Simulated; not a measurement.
# Fe2Ni2O6, PBE +U: a self-consistent calculation at fixed positions

Program: an electronic-structure code (development build), plane waves with its own PAW datasets. The cell is a known structure type with other elements put in, at an estimated volume. It was generated, and needn't be a real material.

## Input

Lengths are in Å, energies in eV and positions fractional. Keys for the starting density, mixing and convergence are left out.

```yaml
crystal:
  lattice:
    - [4.74976607, 0.0, 0.0]
    - [-2.37488304, 4.11341982, 0.0]
    - [-2.37488304, 1.37113961, 4.35350306]
  atoms:
    - { symbol: Fe, position: [0.3557, 0.6443, 0.0671], spin: 4.0 }
    - { symbol: Fe, position: [0.6443, 0.3557, 0.9329], spin: 4.0 }
    - { symbol: Ni, position: [0.1451, 0.8549, 0.4353], spin: -2.0 }
    - { symbol: Ni, position: [0.8549, 0.1451, 0.5647], spin: 2.0 }
    - { symbol: O, position: [0.56226, 0.77511, 0.73905] }
    - { symbol: O, position: [0.22489, 0.0481, 0.73905] }
    - { symbol: O, position: [0.9519, 0.43774, 0.73905] }
    - { symbol: O, position: [0.43774, 0.22489, 0.26095] }
    - { symbol: O, position: [0.77511, 0.9519, 0.26095] }
    - { symbol: O, position: [0.0481, 0.56226, 0.26095] }
kpoints:
  mp_grid: { grid: [5, 5, 4], shift: [0.5, 0.5, 0.5] }
magnetization:
  spin_polarized: true
scf:
  occupations: { method: gaussian, width: 0.0157 }
hamiltonian:
  pseudopotentials: { kind: paw }
  xc: pbe
  hubbard:
    projectors: all-electron-atomic
    sites:
      - { species: Fe, l: d, u_eff: 3.4 }
      - { species: Ni, l: d, u_eff: 5.25 }
basis:
  ecutwfc: 420
```

## Result

- Free energy: -24029.5068 eV per cell, -2402.9507 eV per atom (its zero depends on the PAW datasets)
- Energy extrapolated to zero smearing: -24029.5068 eV per cell
- Valence electrons: 104
- k-points at the start of the run: 50
- Spin: collinear
- Total spin moment of the cell: about 8.0 μB

Electrons near each atom are the smooth valence density's integral over a sphere (radii in Å: Fe 1.40, Ni 1.38, O 0.95). The spheres may overlap, only waves up to 11 Å⁻¹ are summed, and the values aren't ionic charges. The spin moments are the program's own, from other spheres that don't overlap.

| Atom | Electrons | Spin moment, μB |
|---|---|---|
| Fe 1 | 16.27 | 3.52 |
| Fe 2 | 16.28 | 3.58 |
| Ni 3 | 19.61 | -1.20 |
| Ni 4 | 19.54 | 0.59 |
| O 5 | 5.81 | 0.10 |
| O 6 | 5.81 | 0.10 |
| O 7 | 5.81 | 0.10 |
| O 8 | 5.81 | 0.13 |
| O 9 | 5.81 | 0.13 |
| O 10 | 5.81 | 0.13 |

Long-wave Fourier components of the smooth valence density, as its integral over the cell times exp(-iG·r), in electrons:

| h k l | d, Å | Re | Im |
|---|---|---|---|
| 0 0 1 | 4.354 | -6.38 | -0.05 |
| 0 1 0 | 3.923 | 4.56 | 0.03 |
| 1 0 0 | 3.923 | 4.56 | -0.03 |
| 1 -1 -1 | 3.923 | 4.56 | 0.03 |
| 0 1 1 | 3.481 | -16.0 | -0.06 |
| 1 0 -1 | 3.481 | -16.0 | 0.06 |
| 1 -1 0 | 3.481 | -16.0 | -0.06 |
| 0 1 -1 | 2.557 | -37.3 | -0.04 |
| 1 0 1 | 2.557 | -37.3 | 0.04 |
| 1 -1 -2 | 2.557 | -37.3 | -0.04 |
| 1 -2 -1 | 2.375 | 32.4 | -0.03 |
| 1 1 0 | 2.375 | 32.4 | -0.03 |
| 2 -1 -1 | 2.375 | 32.4 | 0.03 |
| 0 1 2 | 2.205 | -1.20 | 0.05 |

This state isn't known to be the ground state.
